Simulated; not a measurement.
# Ba4Ga4H4Sn4, a composed functional: a self-consistent calculation at fixed positions

Program: an electronic-structure code (development build), plane waves with its own PAW datasets. The cell is a slab in vacuum. It was generated, and needn't be a real material.

## Input

Lengths are in Å, energies in eV and positions fractional. Keys for the starting density, mixing and convergence are left out.

```yaml
crystal:
  lattice:
    - [5.295693, 0.0, 0.0]
    - [0.016697, 4.577671, 0.0]
    - [0.0, 0.0, 27.121075]
  atoms:
    - { symbol: Ba, position: [0.014112, 0.610142, 0.119583] }
    - { symbol: Ba, position: [0.992014, 0.073988, 0.269602] }
    - { symbol: Ba, position: [0.968455, 0.58711, 0.408436] }
    - { symbol: Ba, position: [0.968744, 0.094452, 0.562042] }
    - { symbol: Ga, position: [0.544781, 0.129365, 0.066842] }
    - { symbol: Ga, position: [0.50531, 0.587791, 0.221326] }
    - { symbol: Ga, position: [0.560959, 0.098457, 0.368222] }
    - { symbol: Ga, position: [0.558188, 0.592708, 0.508649] }
    - { symbol: H, position: [0.8844, 0.139716, 0.075417] }
    - { symbol: H, position: [0.902861, 0.59282, 0.210759] }
    - { symbol: H, position: [0.881957, 0.0602, 0.365938] }
    - { symbol: H, position: [0.880726, 0.520356, 0.508108] }
    - { symbol: Sn, position: [0.45541, 0.603483, 0.021548] }
    - { symbol: Sn, position: [0.436104, 0.074797, 0.170429] }
    - { symbol: Sn, position: [0.430887, 0.583474, 0.313435] }
    - { symbol: Sn, position: [0.43845, 0.074916, 0.460039] }
kpoints:
  mp_grid: { grid: [4, 4, 1], shift: [0.5, 0.5, 0.0] }
magnetization:
  spin_polarized: false
scf:
  occupations: { method: gaussian, width: 0.0807 }
  lower_state_search: "off"
hamiltonian:
  pseudopotentials: { kind: paw }
  xc: { exchange: r2scan, correlation: pbe }
basis:
  ecutwfc: 500
```

## Result

- Free energy: -63236.8932 eV per cell, -3952.3058 eV per atom (its zero depends on the PAW datasets)
- Energy extrapolated to zero smearing: -63236.8883 eV per cell
- Valence electrons: 152
- k-points at the start of the run: 8
- Spin: not polarised

Electrons near each atom are the smooth valence density's integral over a sphere (radii in Å: Ba 1.40, Ga 1.40, H 0.66, Sn 1.40). The spheres may overlap, only waves up to 11 Å⁻¹ are summed, and the values aren't ionic charges.

| Atom | Electrons |
|---|---|
| Ba 1 | 7.38 |
| Ba 2 | 7.36 |
| Ba 3 | 7.35 |
| Ba 4 | 7.31 |
| Ga 5 | 12.05 |
| Ga 6 | 12.02 |
| Ga 7 | 12.12 |
| Ga 8 | 12.00 |
| H 9 | 0.64 |
| H 10 | 0.61 |
| H 11 | 0.69 |
| H 12 | 0.67 |
| Sn 13 | 12.19 |
| Sn 14 | 12.31 |
| Sn 15 | 12.38 |
| Sn 16 | 12.37 |

Long-wave Fourier components of the smooth valence density, as the integral over the cell of the density times exp(-iG·r), in electrons:

| h k l | d, Å | Re | Im |
|---|---|---|---|
| 0 0 1 | 27.121 | -17.8 | -77.4 |
| 0 0 2 | 13.560 | 19.0 | -6.79 |
| 0 0 3 | 9.040 | -8.73 | -14.9 |
| 0 0 4 | 6.780 | 13.8 | -12.8 |
| 0 0 5 | 5.424 | -0.64 | -5.15 |
| 1 0 0 | 5.296 | -57.1 | -0.43 |
| 1 0 1 | 5.197 | -7.29 | 25.3 |
| 1 0 -1 | 5.197 | 0.59 | -38.0 |
| 1 0 2 | 4.933 | -12.5 | 4.23 |
| 1 0 -2 | 4.933 | -10.5 | 7.13 |
| 0 1 0 | 4.578 | -0.42 | 0.16 |
| 1 0 3 | 4.569 | 1.83 | 11.8 |
| 1 0 -3 | 4.569 | -2.92 | -11.7 |
| 0 0 6 | 4.520 | 10.8 | -19.6 |

This state isn't known to be the ground state.
